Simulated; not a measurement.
# In3Ho, r2SCAN: a self-consistent calculation at fixed positions

Program: an electronic-structure code (development build), plane waves with its own PAW datasets. The cell matches entry 1523780 of the Crystallography Open Database, at 1.031 times its volume per atom.

## Input

Lengths are in Å, energies in eV and positions fractional. Keys for the starting density, mixing and convergence are left out.

```yaml
crystal:
  lattice:
    - [4.62027253, 0.0, 0.0]
    - [0.0, 4.62027253, 0.0]
    - [0.0, 0.0, 4.62027253]
  atoms:
    - { symbol: In, position: [0.0, 0.5, 0.5] }
    - { symbol: In, position: [0.5, 0.0, 0.5] }
    - { symbol: In, position: [0.5, 0.5, 0.0] }
    - { symbol: Ho, position: [0.0, 0.0, 0.0] }
kpoints:
  mp_grid: { grid: [4, 4, 4], shift: [0.0, 0.0, 0.0] }
magnetization:
  spin_polarized: false
scf:
  occupations: { method: fermi_dirac }
  lower_state_search: "off"
hamiltonian:
  pseudopotentials: { kind: paw }
  xc: r2scan
basis:
  ecutwfc: 500
```

## Result

- Free energy: -28165.4288 eV per cell, -7041.3572 eV per atom (its zero depends on the PAW datasets)
- Energy extrapolated to zero smearing: -28165.2352 eV per cell
- Valence electrons: 60
- k-points at the start of the run: 10
- Spin: not polarised

Electrons near each atom are the smooth valence density's integral over a sphere (radii in Å: In 1.40, Ho 1.40). The spheres may overlap, only waves up to 11 Å⁻¹ are summed, and the values aren't ionic charges.

| Atom | Electrons |
|---|---|
| In 1 | 11.47 |
| In 2 | 11.47 |
| In 3 | 11.47 |
| Ho 4 | 18.93 |

Long-wave Fourier components of the smooth valence density, as its integral over the cell times exp(-iG·r), in electrons:

| h k l | d, Å | Re | Im |
|---|---|---|---|
| 0 0 1 | 4.620 | 6.90 | 0.00 |
| 0 1 0 | 4.620 | 6.90 | 0.00 |
| 1 0 0 | 4.620 | 6.90 | 0.00 |
| 0 1 1 | 3.267 | 6.11 | 0.00 |
| 0 1 -1 | 3.267 | 6.11 | 0.00 |
| 1 0 1 | 3.267 | 6.11 | 0.00 |
| 1 0 -1 | 3.267 | 6.11 | 0.00 |
| 1 1 0 | 3.267 | 6.11 | 0.00 |
| 1 -1 0 | 3.267 | 6.11 | 0.00 |
| 1 1 1 | 2.667 | 32.6 | 0.00 |
| 1 1 -1 | 2.667 | 32.6 | 0.00 |
| 1 -1 1 | 2.667 | 32.6 | 0.00 |
| 1 -1 -1 | 2.667 | 32.6 | 0.00 |
| 0 0 2 | 2.310 | 28.2 | 0.00 |

A later search on this cell and these settings reached a state 37 meV per atom lower, so the state above isn't the ground state.
